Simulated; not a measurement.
# Br3, a composed functional: a self-consistent calculation at fixed positions

Program: an electronic-structure code (development build), plane waves with its own PAW datasets. The cell is a crystal's, with a point defect. It was generated, and needn't be a real material.

## Input

Lengths are in Å, energies in eV and positions fractional. Keys for the starting density, mixing and convergence are left out.

```yaml
crystal:
  lattice:
    - [-5.261593, -0.075257, 0.005808]
    - [-0.005808, 0.00142, 4.97224]
    - [2.703149, 5.032576, 2.484636]
  atoms:
    - { symbol: Br, position: [0.992446, 0.079736, 0.961137] }
    - { symbol: Br, position: [0.507764, 0.444642, 0.028187] }
    - { symbol: Br, position: [0.744619, 0.758732, 0.511604] }
kpoints:
  mp_grid: { grid: [4, 4, 4], shift: [0.0, 0.5, 0.5] }
magnetization:
  spin_polarized: false
scf:
  occupations: { method: fermi_dirac }
  lower_state_search: "off"
hamiltonian:
  pseudopotentials: { kind: paw }
  xc:
    exchange: { pbe: { weight: 1.0, kappa: 0.979, mu: 0.2433 } }
    correlation: pbe
basis:
  ecutwfc: 420
```

## Result

- Free energy: -8393.3195 eV per cell, -2797.7732 eV per atom (its zero depends on the PAW datasets)
- Energy extrapolated to zero smearing: -8393.1918 eV per cell
- Valence electrons: 21
- k-points at the start of the run: 32
- Spin: not polarised

Electrons near each atom are the smooth valence density's integral over a sphere (radii in Å: Br 1.40). The spheres may overlap, only waves up to 11 Å⁻¹ are summed, and the values aren't ionic charges.

| Atom | Electrons |
|---|---|
| Br 1 | 5.72 |
| Br 2 | 5.72 |
| Br 3 | 5.72 |

Long-wave Fourier components of the smooth valence density, as its integral over the cell times exp(-iG·r), in electrons:

| h k l | d, Å | Re | Im |
|---|---|---|---|
| 0 0 1 | 4.993 | 4.73 | 0.69 |
| 1 0 -1 | 4.711 | 0.44 | -6.29 |
| 1 0 0 | 4.598 | -0.17 | 5.13 |
| 0 1 1 | 4.452 | -0.67 | -6.49 |
| 0 1 0 | 4.450 | -0.04 | 0.82 |
| 1 1 0 | 3.617 | 3.19 | -0.45 |
| 1 -1 -1 | 3.609 | 3.46 | -0.29 |
| 1 1 -1 | 2.957 | 7.21 | -0.35 |
| 1 -1 -2 | 2.954 | 7.81 | 0.66 |
| 1 1 1 | 2.902 | 7.61 | -0.46 |
| 1 -1 0 | 2.897 | 7.23 | 0.59 |
| 1 0 -2 | 2.851 | -0.59 | 0.62 |
| 1 0 1 | 2.776 | -0.13 | -1.13 |
| 0 1 2 | 2.767 | 0.46 | 2.25 |

This state isn't known to be the ground state.
